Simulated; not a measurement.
# NiTi, r2SCAN: a self-consistent calculation at fixed positions

Program: an electronic-structure code (development build), plane waves with its own PAW datasets. The cell is a known structure type with other elements put in, then strained and with its atoms displaced. It was generated, and needn't be a real material.

## Input

Lengths are in Å, energies in eV and positions fractional. Keys for the starting density, mixing and convergence are left out.

```yaml
crystal:
  lattice:
    - [2.882247, -0.081194, -0.092716]
    - [-0.081194, 2.805261, 0.07421]
    - [-0.092716, 0.07421, 2.950338]
  atoms:
    - { symbol: Ni, position: [0.036963, 0.876225, 0.905605] }
    - { symbol: Ti, position: [0.512452, 0.503026, 0.465943] }
kpoints:
  mp_grid: { grid: [6, 6, 6], shift: [0.0, 0.5, 0.0] }
magnetization:
  spin_polarized: false
scf:
  occupations: { method: fermi_dirac }
  lower_state_search: "off"
hamiltonian:
  pseudopotentials: { kind: paw }
  xc: r2scan
basis:
  ecutwfc: 500
```

## Result

- Free energy: -8349.6323 eV per cell, -4174.8162 eV per atom (its zero depends on the PAW datasets)
- Energy extrapolated to zero smearing: -8349.5952 eV per cell
- Valence electrons: 30
- k-points at the start of the run: 108
- Spin: not polarised

Electrons near each atom are the smooth valence density's integral over a sphere (radii in Å: Ni 1.38, Ti 1.40). The spheres may overlap, only waves up to 11 Å⁻¹ are summed, and the values aren't ionic charges.

| Atom | Electrons |
|---|---|
| Ni 1 | 18.31 |
| Ti 2 | 11.55 |

Long-wave Fourier components of the smooth valence density, as its integral over the cell times exp(-iG·r), in electrons:

| h k l | d, Å | Re | Im |
|---|---|---|---|
| 0 0 1 | 2.943 | 4.17 | 6.06 |
| 1 0 0 | 2.875 | 5.98 | -2.54 |
| 0 1 0 | 2.799 | 2.48 | 9.44 |
| 1 0 -1 | 2.123 | 12.4 | -9.54 |
| 0 1 1 | 2.080 | 7.04 | 11.5 |
| 1 -1 0 | 2.063 | 10.6 | -9.37 |
| 1 0 1 | 1.996 | 14.5 | 4.34 |
| 0 1 -1 | 1.981 | 14.8 | 0.81 |
| 1 1 0 | 1.953 | 13.4 | 4.87 |
| 1 -1 -1 | 1.756 | -4.20 | -8.12 |
| 1 1 -1 | 1.633 | 5.15 | 0.70 |
| 1 -1 1 | 1.629 | 4.29 | -3.97 |
| 1 1 1 | 1.622 | 0.07 | 7.27 |
| 0 0 2 | 1.472 | 5.44 | 8.24 |

This state isn't known to be the ground state.
